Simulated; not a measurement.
# Ru3B2Ce, r2SCAN: a self-consistent calculation at fixed positions

Program: an electronic-structure code (development build), plane waves with its own PAW datasets. The cell is a slab in vacuum. It was generated, and needn't be a real material.

## Input

Lengths are in Å, energies in eV and positions fractional. Keys for the starting density, mixing and convergence are left out.

```yaml
crystal:
  lattice:
    - [5.56069, 0.0, 0.0]
    - [2.568171, -4.701421, 0.0]
    - [0.0, 0.0, 18.51691637]
  atoms:
    - { symbol: Ru, position: [0.525301, 0.527331, 0.54096029] }
    - { symbol: Ru, position: [0.991849, 0.474595, 0.53457371] }
    - { symbol: Ru, position: [0.512236, 0.990271, 0.54070253] }
    - { symbol: B, position: [0.336847, 0.326278, 0.45903971] }
    - { symbol: B, position: [0.663356, 0.663508, 0.46119281] }
    - { symbol: Ce, position: [0.99341, 0.994494, 0.46597964] }
kpoints:
  mp_grid: { grid: [4, 4, 1], shift: [0.5, 0.0, 0.0] }
magnetization:
  spin_polarized: false
scf:
  occupations: { method: fermi_dirac }
  lower_state_search: standard
hamiltonian:
  pseudopotentials: { kind: paw }
  xc: r2scan
efield:
  axis: 3
  dipole_correction: true
basis:
  ecutwfc: 500
```

## Result

- Free energy: -24568.7498 eV per cell, -4094.7916 eV per atom (its zero depends on the PAW datasets)
- Energy extrapolated to zero smearing: -24568.5809 eV per cell
- Valence electrons: 66
- k-points at the start of the run: 8
- Spin: not polarised

Electrons near each atom are the smooth valence density's integral over a sphere (radii in Å: Ru 1.40, B 1.15, Ce 1.40). The spheres may overlap, only waves up to 11 Å⁻¹ are summed, and the values aren't ionic charges.

| Atom | Electrons |
|---|---|
| Ru 1 | 15.39 |
| Ru 2 | 15.31 |
| Ru 3 | 15.27 |
| B 4 | 2.51 |
| B 5 | 2.92 |
| Ce 6 | 9.27 |

Long-wave Fourier components of the smooth valence density, as its integral over the cell times exp(-iG·r), in electrons:

| h k l | d, Å | Re | Im |
|---|---|---|---|
| 0 0 1 | 18.517 | -63.0 | 7.53 |
| 0 0 2 | 9.258 | 54.6 | -14.1 |
| 0 0 3 | 6.172 | -42.6 | 19.1 |
| 1 0 0 | 4.880 | -7.30 | 4.09 |
| 1 0 1 | 4.719 | 5.94 | -8.55 |
| 1 0 -1 | 4.719 | 7.68 | 0.69 |
| 0 1 0 | 4.701 | -7.04 | 1.14 |
| 1 1 0 | 4.691 | -7.83 | -6.15 |
| 0 0 4 | 4.629 | 29.3 | -22.0 |
| 0 1 1 | 4.557 | 6.49 | -4.66 |
| 0 1 -1 | 4.557 | 7.10 | 2.50 |
| 1 1 1 | 4.547 | 9.25 | 2.18 |
| 1 1 -1 | 4.547 | 5.88 | 9.63 |
| 1 0 2 | 4.317 | -3.84 | 12.0 |

This state isn't known to be the ground state.
